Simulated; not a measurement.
# Cr4O6, a composed functional: a self-consistent calculation at fixed positions

Program: an electronic-structure code (development build), plane waves with its own PAW datasets. The cell matches entry 9014810 of the Crystallography Open Database, at 1.018 times its volume per atom.

## Input

Lengths are in Å, energies in eV and positions fractional. Keys for the starting density, mixing and convergence are left out.

```yaml
crystal:
  lattice:
    - [4.923814, 0.0, 0.0]
    - [-2.461907, 4.26415, 0.0]
    - [0.0, -2.842763, 4.503777]
  atoms:
    - { symbol: Cr, position: [0.3473, 0.6946, 0.0419], spin: 3.0 }
    - { symbol: Cr, position: [0.1527, 0.3054, 0.4581], spin: 3.0 }
    - { symbol: Cr, position: [0.6527, 0.3054, 0.9581], spin: 3.0 }
    - { symbol: Cr, position: [0.8473, 0.6946, 0.5419], spin: 3.0 }
    - { symbol: O, position: [0.558, 0.5, 0.75], spin: 0.0 }
    - { symbol: O, position: [0.25, 0.808, 0.75], spin: 0.0 }
    - { symbol: O, position: [0.942, 0.192, 0.75], spin: 0.0 }
    - { symbol: O, position: [0.442, 0.5, 0.25], spin: 0.0 }
    - { symbol: O, position: [0.75, 0.192, 0.25], spin: 0.0 }
    - { symbol: O, position: [0.058, 0.808, 0.25], spin: 0.0 }
kpoints:
  mp_grid: { grid: [5, 5, 4], shift: [0.0, 0.5, 0.5] }
magnetization:
  spin_polarized: true
scf:
  occupations: { method: cold, width: 0.0765 }
hamiltonian:
  pseudopotentials: { kind: paw }
  xc: { exchange: { slater: 0.17, pbe: 0.83 }, correlation: lyp }
basis:
  ecutwfc: 420
```

## Result

- Free energy: -16853.0547 eV per cell, -1685.3055 eV per atom (its zero depends on the PAW datasets)
- Energy extrapolated to zero smearing: -16853.0547 eV per cell
- Valence electrons: 92
- k-points at the start of the run: 50 (the crystal's symmetry wasn't imposed)
- Spin: collinear
- Total spin moment of the cell: about 0.0 μB

Electrons near each atom are the smooth valence density's integral over a sphere (radii in Å: Cr 1.40, O 0.95). The spheres may overlap, only waves up to 11 Å⁻¹ are summed, and the values aren't ionic charges. The spin moments are the program's own, from other spheres that don't overlap.

| Atom | Electrons | Spin moment, μB |
|---|---|---|
| Cr 1 | 14.26 | -2.18 |
| Cr 2 | 14.26 | 2.18 |
| Cr 3 | 14.26 | 2.18 |
| Cr 4 | 14.26 | -2.18 |
| O 5 | 5.79 | 0.00 |
| O 6 | 5.79 | 0.00 |
| O 7 | 5.79 | 0.00 |
| O 8 | 5.79 | 0.00 |
| O 9 | 5.79 | 0.00 |
| O 10 | 5.79 | 0.00 |

Long-wave Fourier components of the smooth valence density, as its integral over the cell times exp(-iG·r), in electrons:

| h k l | d, Å | Re | Im |
|---|---|---|---|
| 0 1 0 | 3.606 | -16.9 | 0.00 |
| 1 0 -1 | 3.606 | -16.9 | 0.00 |
| 1 -1 1 | 3.606 | -16.9 | 0.00 |
| 1 0 1 | 2.648 | -23.8 | 0.00 |
| 1 -1 -1 | 2.648 | -23.8 | 0.00 |
| 0 1 -2 | 2.648 | -23.8 | 0.00 |
| 1 1 -1 | 2.462 | 21.1 | 0.00 |
| 1 -2 1 | 2.462 | 21.1 | 0.00 |
| 2 -1 0 | 2.462 | 21.1 | 0.00 |
| 0 0 2 | 2.252 | 4.78 | 0.00 |
| 1 1 0 | 2.160 | 17.0 | 0.00 |
| 1 -2 0 | 2.160 | -17.0 | 0.00 |
| 2 -1 1 | 2.160 | -17.0 | 0.00 |
| 2 -1 -1 | 2.160 | 17.0 | 0.00 |

This state isn't known to be the ground state.
